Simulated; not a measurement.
# Y4Mo2Si4N2, a composed functional: a self-consistent calculation at fixed positions

Program: an electronic-structure code (development build), plane waves with its own PAW datasets. The cell is a known structure type with other elements put in, at an estimated volume. It was generated, and needn't be a real material.

## Input

Lengths are in Å, energies in eV and positions fractional. Keys for the starting density, mixing and convergence are left out.

```yaml
crystal:
  lattice:
    - [7.067144, 0.0, 0.0]
    - [0.0, 7.067144, 0.0]
    - [0.0, 0.0, 4.265394]
  atoms:
    - { symbol: "Y", position: [0.17653, 0.67653, 0.5] }
    - { symbol: "Y", position: [0.32347, 0.17653, 0.5] }
    - { symbol: "Y", position: [0.82347, 0.32347, 0.5] }
    - { symbol: "Y", position: [0.67653, 0.82347, 0.5] }
    - { symbol: Mo, position: [0.0, 0.0, 0.0] }
    - { symbol: Mo, position: [0.5, 0.5, 0.0] }
    - { symbol: Si, position: [0.62546, 0.12546, 0.0] }
    - { symbol: Si, position: [0.87454, 0.62546, 0.0] }
    - { symbol: Si, position: [0.37454, 0.87454, 0.0] }
    - { symbol: Si, position: [0.12546, 0.37454, 0.0] }
    - { symbol: "N", position: [0.0, 0.0, 0.5] }
    - { symbol: "N", position: [0.5, 0.5, 0.5] }
kpoints:
  mp_grid: { grid: [3, 3, 4], shift: [0.0, 0.0, 0.5] }
magnetization:
  spin_polarized: false
scf:
  occupations: { method: fermi_dirac }
  lower_state_search: "off"
hamiltonian:
  pseudopotentials: { kind: paw }
  xc: { exchange: r2scan, correlation: pbe }
basis:
  ecutwfc: 500
```

## Result

- Free energy: -28709.7927 eV per cell, -2392.4827 eV per atom (its zero depends on the PAW datasets)
- Energy extrapolated to zero smearing: -28709.7326 eV per cell
- Valence electrons: 98
- k-points at the start of the run: 6
- Spin: not polarised

Electrons near each atom are the smooth valence density's integral over a sphere (radii in Å: Y 1.40, Mo 1.40, Si 1.40, N 1.02). The spheres may overlap, only waves up to 11 Å⁻¹ are summed, and the values aren't ionic charges.

| Atom | Electrons |
|---|---|
| Y 1 | 8.88 |
| Y 2 | 8.88 |
| Y 3 | 8.88 |
| Y 4 | 8.88 |
| Mo 5 | 12.56 |
| Mo 6 | 12.56 |
| Si 7 | 3.47 |
| Si 8 | 3.47 |
| Si 9 | 3.47 |
| Si 10 | 3.47 |
| N 11 | 4.84 |
| N 12 | 4.84 |

Long-wave Fourier components of the smooth valence density, as its integral over the cell times exp(-iG·r), in electrons:

| h k l | d, Å | Re | Im |
|---|---|---|---|
| 1 1 0 | 4.997 | 19.4 | 0.00 |
| 1 -1 0 | 4.997 | 19.4 | 0.00 |
| 0 0 1 | 4.265 | -8.10 | 0.00 |
| 0 2 0 | 3.534 | 10.4 | 0.00 |
| 2 0 0 | 3.534 | 10.4 | 0.00 |
| 1 1 1 | 3.244 | 11.2 | 0.00 |
| 1 1 -1 | 3.244 | 11.2 | 0.00 |
| 1 -1 1 | 3.244 | 11.2 | 0.00 |
| 1 -1 -1 | 3.244 | 11.2 | 0.00 |
| 1 2 0 | 3.160 | -12.1 | 0.00 |
| 1 -2 0 | 3.160 | 12.1 | 0.00 |
| 2 1 0 | 3.160 | 12.1 | 0.00 |
| 2 -1 0 | 3.160 | -12.1 | 0.00 |
| 0 2 1 | 2.721 | 18.5 | 0.00 |

This state isn't known to be the ground state.
